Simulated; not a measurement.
# Tl4Pb2Hf2S8, a composed functional: a self-consistent calculation at fixed positions

Program: an electronic-structure code (development build), plane waves with its own PAW datasets. The cell is strained, with displaced atoms. It was generated, and needn't be a real material.

## Input

Lengths are in Å, energies in eV and positions fractional. Keys for the starting density, mixing and convergence are left out.

```yaml
crystal:
  lattice:
    - [0.007671, 8.156954, -0.057311]
    - [7.64408, -4.071264, -0.285109]
    - [2.446089, 0.046201, -6.400015]
  atoms:
    - { symbol: Tl, position: [0.617775, 0.489505, 0.77844] }
    - { symbol: Tl, position: [0.124114, 0.493289, 0.733797] }
    - { symbol: Tl, position: [0.380524, 0.495669, 0.242157] }
    - { symbol: Tl, position: [0.880343, 0.506798, 0.278551] }
    - { symbol: Pb, position: [0.61195, 0.003827, 0.748767] }
    - { symbol: Pb, position: [0.381037, 0.008724, 0.243972] }
    - { symbol: Hf, position: [0.106242, 0.986742, 0.753042] }
    - { symbol: Hf, position: [0.875022, 0.004511, 0.260426] }
    - { symbol: S, position: [0.193499, 0.202368, 0.978819] }
    - { symbol: S, position: [0.008353, 0.817213, 0.500834] }
    - { symbol: S, position: [0.789719, 0.798841, 0.007348] }
    - { symbol: S, position: [0.012771, 0.216222, 0.512142] }
    - { symbol: S, position: [0.449081, 0.221447, 0.561976] }
    - { symbol: S, position: [0.245511, 0.785399, 0.960136] }
    - { symbol: S, position: [0.562452, 0.777791, 0.460921] }
    - { symbol: S, position: [0.765097, 0.209512, 0.027067] }
kpoints:
  mp_grid: { grid: [3, 3, 3], shift: [0.0, 0.5, 0.5] }
magnetization:
  spin_polarized: false
scf:
  occupations: { method: methfessel_paxton, width: 0.0149 }
  lower_state_search: "off"
hamiltonian:
  pseudopotentials: { kind: paw }
  xc: { exchange: { b88: 0.28, slater: 0.72 }, correlation: pbe }
basis:
  ecutwfc: 420
```

## Result

- Free energy: -105894.1338 eV per cell, -6618.3834 eV per atom (its zero depends on the PAW datasets)
- Energy extrapolated to zero smearing: -105894.1338 eV per cell
- Valence electrons: 180
- k-points at the start of the run: 14
- Spin: not polarised

Electrons near each atom are the smooth valence density's integral over a sphere (radii in Å: Tl 1.40, Pb 1.40, Hf 1.40, S 1.32). The spheres may overlap, only waves up to 11 Å⁻¹ are summed, and the values aren't ionic charges.

| Atom | Electrons |
|---|---|
| Tl 1 | 11.18 |
| Tl 2 | 11.19 |
| Tl 3 | 11.19 |
| Tl 4 | 11.16 |
| Pb 5 | 11.91 |
| Pb 6 | 11.84 |
| Hf 7 | 23.98 |
| Hf 8 | 23.99 |
| S 9 | 5.29 |
| S 10 | 5.35 |
| S 11 | 5.29 |
| S 12 | 5.28 |
| S 13 | 5.26 |
| S 14 | 5.25 |
| S 15 | 5.30 |
| S 16 | 5.29 |

Long-wave Fourier components of the smooth valence density, as its integral over the cell times exp(-iG·r), in electrons:

| h k l | d, Å | Re | Im |
|---|---|---|---|
| 1 -1 0 | 7.066 | 22.2 | 0.66 |
| 1 0 0 | 7.045 | 21.3 | 1.18 |
| 0 1 0 | 7.032 | 37.0 | -1.01 |
| 0 0 1 | 6.294 | -1.03 | 1.97 |
| 0 1 1 | 6.017 | 0.97 | 0.46 |
| 1 0 1 | 5.276 | 16.5 | 0.47 |
| 1 -1 -1 | 5.207 | -20.2 | -1.06 |
| 1 -1 1 | 4.317 | 17.0 | -1.61 |
| 1 0 -1 | 4.269 | -20.2 | -1.95 |
| 1 1 1 | 4.129 | 16.9 | 1.25 |
| 1 -2 -1 | 4.104 | -22.5 | 0.20 |
| 2 -1 0 | 4.078 | 1.64 | 1.14 |
| 1 -2 0 | 4.071 | 12.6 | -1.12 |
| 1 1 0 | 4.058 | 16.8 | 3.20 |

This state isn't known to be the ground state.
